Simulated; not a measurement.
# Sr2H2C2, r2SCAN: a self-consistent calculation at fixed positions

Program: an electronic-structure code (development build), plane waves with its own PAW datasets. The cell is a known structure type with other elements put in, at an estimated volume, with no exact symmetry. It was generated, and needn't be a real material.

## Input

Lengths are in Å, energies in eV and positions fractional. Keys for the starting density, mixing and convergence are left out.

```yaml
crystal:
  lattice:
    - [3.67200373, 0.00110871, 0.00139777]
    - [0.00110871, 3.59691332, 0.02320317]
    - [0.00270256, 0.04485696, 7.06833366]
  atoms:
    - { symbol: Sr, position: [0.995748, 0.503035, 0.198641] }
    - { symbol: Sr, position: [0.490021, 0.000734, 0.800906] }
    - { symbol: H, position: [0.009237, 0.991153, 0.993105] }
    - { symbol: H, position: [0.499374, 0.496883, 0.005419] }
    - { symbol: C, position: [0.00163, 0.501881, 0.700387] }
    - { symbol: C, position: [0.502867, 0.009498, 0.298554] }
kpoints:
  mp_grid: { grid: [5, 5, 3], shift: [0.5, 0.0, 0.0] }
magnetization:
  spin_polarized: false
scf:
  occupations: { method: fermi_dirac }
  lower_state_search: "off"
hamiltonian:
  pseudopotentials: { kind: paw }
  xc: r2scan
basis:
  ecutwfc: 500
```

## Result

- Free energy: -7636.8317 eV per cell, -1272.8053 eV per atom (its zero depends on the PAW datasets)
- Energy extrapolated to zero smearing: -7636.7235 eV per cell
- Valence electrons: 30
- k-points at the start of the run: 38
- Spin: not polarised

Electrons near each atom are the smooth valence density's integral over a sphere (radii in Å: Sr 1.40, H 0.66, C 1.06). The spheres may overlap, only waves up to 11 Å⁻¹ are summed, and the values aren't ionic charges.

| Atom | Electrons |
|---|---|
| Sr 1 | 8.22 |
| Sr 2 | 8.22 |
| H 3 | 0.68 |
| H 4 | 0.67 |
| C 5 | 3.19 |
| C 6 | 3.19 |

Long-wave Fourier components of the smooth valence density, as its integral over the cell times exp(-iG·r), in electrons:

| h k l | d, Å | Re | Im |
|---|---|---|---|
| 0 0 1 | 7.068 | 5.08 | 0.01 |
| 1 0 0 | 3.672 | 0.01 | -0.24 |
| 0 1 0 | 3.597 | 0.00 | -0.02 |
| 0 0 2 | 3.534 | -11.6 | -0.04 |
| 1 0 1 | 3.260 | 0.50 | -5.09 |
| 1 0 -1 | 3.257 | -0.50 | 4.85 |
| 0 1 1 | 3.222 | -0.06 | 5.12 |
| 0 1 -1 | 3.189 | 0.06 | -4.88 |
| 1 1 0 | 2.570 | -9.63 | -0.04 |
| 1 -1 0 | 2.569 | -9.62 | -0.58 |
| 1 0 2 | 2.547 | 0.19 | -6.36 |
| 1 0 -2 | 2.545 | -0.15 | 6.46 |
| 0 1 2 | 2.537 | 0.10 | 6.65 |
| 0 1 -2 | 2.505 | -0.15 | -6.42 |

This state isn't known to be the ground state.
